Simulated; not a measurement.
# ZrRh, a composed functional: a self-consistent calculation at fixed positions

Program: an electronic-structure code (development build), plane waves with its own PAW datasets. The cell is a known structure type with other elements put in, at an estimated volume. It was generated, and needn't be a real material.

## Input

Lengths are in Å, energies in eV and positions fractional. Keys for the starting density, mixing and convergence are left out.

```yaml
crystal:
  lattice:
    - [3.130451, 0.0, 0.0]
    - [0.0, 3.130451, 0.0]
    - [0.0, 0.0, 3.130451]
  atoms:
    - { symbol: Zr, position: [0.5, 0.5, 0.5] }
    - { symbol: Rh, position: [0.0, 0.0, 0.0] }
kpoints:
  mp_grid: { grid: [6, 6, 6], shift: [0.5, 0.5, 0.5] }
magnetization:
  spin_polarized: false
scf:
  occupations: { method: methfessel_paxton, width: 0.0701 }
  lower_state_search: "off"
hamiltonian:
  pseudopotentials: { kind: paw }
  xc: { exchange: { b88: 0.26, rpbe: 0.74 }, correlation: pbe }
basis:
  ecutwfc: 420
```

## Result

- Free energy: -10606.3686 eV per cell, -5303.1843 eV per atom (its zero depends on the PAW datasets)
- Energy extrapolated to zero smearing: -10606.3680 eV per cell
- Valence electrons: 29
- k-points at the start of the run: 10
- Spin: not polarised

Electrons near each atom are the smooth valence density's integral over a sphere (radii in Å: Zr 1.40, Rh 1.40). The spheres may overlap, only waves up to 11 Å⁻¹ are summed, and the values aren't ionic charges.

| Atom | Electrons |
|---|---|
| Zr 1 | 10.44 |
| Rh 2 | 16.67 |

Long-wave Fourier components of the smooth valence density, as its integral over the cell times exp(-iG·r), in electrons:

| h k l | d, Å | Re | Im |
|---|---|---|---|
| 0 0 1 | 3.131 | 4.88 | 0.00 |
| 0 1 0 | 3.131 | 4.88 | 0.00 |
| 1 0 0 | 3.131 | 4.88 | 0.00 |
| 0 1 1 | 2.214 | 11.5 | 0.00 |
| 0 1 -1 | 2.214 | 11.5 | 0.00 |
| 1 0 1 | 2.214 | 11.5 | 0.00 |
| 1 0 -1 | 2.214 | 11.5 | 0.00 |
| 1 1 0 | 2.214 | 11.5 | 0.00 |
| 1 -1 0 | 2.214 | 11.5 | 0.00 |
| 1 1 1 | 1.807 | 3.00 | 0.00 |
| 1 1 -1 | 1.807 | 3.00 | 0.00 |
| 1 -1 1 | 1.807 | 3.00 | 0.00 |
| 1 -1 -1 | 1.807 | 3.00 | 0.00 |
| 0 0 2 | 1.565 | 5.79 | 0.00 |

This state isn't known to be the ground state.
